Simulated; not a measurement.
# Ru4S7, r2SCAN: a self-consistent calculation at fixed positions

Program: an electronic-structure code (development build), plane waves with its own PAW datasets. The cell is a crystal's, with a point defect. It was generated, and needn't be a real material.

## Input

Lengths are in Å, energies in eV and positions fractional. Keys for the starting density, mixing and convergence are left out.

```yaml
crystal:
  lattice:
    - [5.462304, 0.017061, -0.038796]
    - [0.017061, 5.554318, -0.162374]
    - [-0.038796, -0.162374, 5.724885]
  atoms:
    - { symbol: Ru, position: [0.988013, 0.976202, 0.990641] }
    - { symbol: Ru, position: [0.463431, 0.005411, 0.520602] }
    - { symbol: Ru, position: [0.516415, 0.472361, 0.967069] }
    - { symbol: Ru, position: [0.963054, 0.491555, 0.506154] }
    - { symbol: S, position: [0.380486, 0.390655, 0.374145] }
    - { symbol: S, position: [0.051648, 0.618282, 0.897848] }
    - { symbol: S, position: [0.878808, 0.109695, 0.619294] }
    - { symbol: S, position: [0.630406, 0.874078, 0.123536] }
    - { symbol: S, position: [0.596913, 0.658655, 0.635257] }
    - { symbol: S, position: [0.866088, 0.395989, 0.119686] }
    - { symbol: S, position: [0.112001, 0.869432, 0.40534] }
kpoints:
  mp_grid: { grid: [4, 3, 3], shift: [0.0, 0.0, 0.0] }
magnetization:
  spin_polarized: false
scf:
  occupations: { method: fermi_dirac }
  lower_state_search: "off"
hamiltonian:
  pseudopotentials: { kind: paw }
  xc: r2scan
basis:
  ecutwfc: 500
```

## Result

- Free energy: -29904.6062 eV per cell, -2718.6006 eV per atom (its zero depends on the PAW datasets)
- Energy extrapolated to zero smearing: -29904.5143 eV per cell
- Valence electrons: 106
- k-points at the start of the run: 19
- Spin: not polarised

Electrons near each atom are the smooth valence density's integral over a sphere (radii in Å: Ru 1.40, S 1.32). The spheres may overlap, only waves up to 11 Å⁻¹ are summed, and the values aren't ionic charges.

| Atom | Electrons |
|---|---|
| Ru 1 | 15.64 |
| Ru 2 | 15.58 |
| Ru 3 | 15.39 |
| Ru 4 | 15.60 |
| S 5 | 5.44 |
| S 6 | 5.96 |
| S 7 | 5.68 |
| S 8 | 5.46 |
| S 9 | 5.77 |
| S 10 | 5.90 |
| S 11 | 5.74 |

Long-wave Fourier components of the smooth valence density, as its integral over the cell times exp(-iG·r), in electrons:

| h k l | d, Å | Re | Im |
|---|---|---|---|
| 0 0 1 | 5.717 | -3.41 | 2.94 |
| 0 1 0 | 5.547 | -3.16 | 3.58 |
| 1 0 0 | 5.462 | 3.95 | 7.52 |
| 0 1 -1 | 4.101 | -1.21 | 3.32 |
| 1 0 -1 | 3.977 | 4.61 | 6.20 |
| 1 0 1 | 3.923 | 0.48 | 4.88 |
| 1 1 0 | 3.903 | 2.23 | -1.82 |
| 1 -1 0 | 3.881 | 0.86 | -6.06 |
| 0 1 1 | 3.872 | -4.47 | 1.11 |
| 1 1 -1 | 3.301 | 31.6 | 5.00 |
| 1 -1 1 | 3.258 | 30.9 | 2.49 |
| 1 -1 -1 | 3.167 | 32.2 | -0.06 |
| 1 1 1 | 3.151 | 32.4 | 9.59 |
| 0 0 2 | 2.859 | 37.5 | -0.87 |

This state isn't known to be the ground state.
